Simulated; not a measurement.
# CdBiTl2Li, HSE06 with spin-orbit coupling: a self-consistent calculation at fixed positions

Program: an electronic-structure code (development build), plane waves with its own PAW datasets. The cell is a crystal's, with a point defect. It was generated, and needn't be a real material.

## Input

Lengths are in Å, energies in eV and positions fractional. Keys for the starting density, mixing and convergence are left out.

```yaml
crystal:
  lattice:
    - [2.330216, 4.119759, -0.033693]
    - [-2.217715, 4.054806, -0.017426]
    - [-0.026582, -0.048228, 7.567544]
  atoms:
    - { symbol: Cd, position: [0.377616, 0.287548, 0.629983] }
    - { symbol: Bi, position: [0.656484, 0.67604, 0.380816] }
    - { symbol: Tl, position: [0.306364, 0.368485, 0.264799] }
    - { symbol: Tl, position: [0.687609, 0.660004, 0.776221] }
    - { symbol: Li, position: [0.026594, 0.001614, 0.007075] }
kpoints:
  mp_grid: { grid: [3, 3, 1], shift: [0, 0, 0] }
magnetization:
  noncollinear: true
  spin_orbit: true
scf:
  occupations: { method: fermi_dirac, width: 0.0401 }
hamiltonian:
  pseudopotentials: { kind: paw_fr }
  xc: hse06
basis:
  ecutwfc: 420
```

## Result

The hybrid ran on the mesh above. Its free energy and density were then corrected to a 5×5×3 mesh, by adding the change that a PBE run showed between the two meshes.

- Free energy: -43787.2732 eV per cell, -8757.4546 eV per atom (its zero depends on the PAW datasets)
- Valence electrons: 64
- k-points at the start of the run: 5
- Spin: spinor wavefunctions, with every site's spin moment under 0.01 μB

Electrons near each atom are the smooth valence density's integral over a sphere (radii in Å: Cd 1.40, Bi 1.40, Tl 1.40, Li 1.40). The spheres may overlap, only waves up to 11 Å⁻¹ are summed, and the values aren't ionic charges.

| Atom | Electrons |
|---|---|
| Cd 1 | 18.79 |
| Bi 2 | 13.03 |
| Tl 3 | 11.50 |
| Tl 4 | 11.38 |
| Li 5 | 2.32 |

Long-wave Fourier components of the smooth valence density, as its integral over the cell times exp(-iG·r), in electrons:

| h k l | d, Å | Re | Im |
|---|---|---|---|
| 0 0 1 | 7.567 | -19.0 | 4.28 |
| 1 1 0 | 4.086 | -20.5 | 4.99 |
| 1 0 0 | 4.021 | -21.5 | -2.94 |
| 0 1 0 | 3.927 | -16.8 | -5.23 |
| 0 0 2 | 3.784 | -14.7 | -1.37 |
| 1 1 -1 | 3.614 | 11.1 | -1.57 |
| 1 1 1 | 3.577 | 8.94 | -8.27 |
| 1 0 -1 | 3.569 | 15.0 | 7.57 |
| 1 0 1 | 3.533 | 10.5 | -1.59 |
| 0 1 -1 | 3.485 | 3.50 | 3.95 |
| 0 1 1 | 3.485 | 10.5 | 6.82 |
| 1 1 -2 | 2.793 | -9.84 | -3.13 |
| 1 0 -2 | 2.772 | 22.1 | -2.79 |
| 1 1 2 | 2.759 | 25.7 | -1.03 |

This state isn't known to be the ground state.
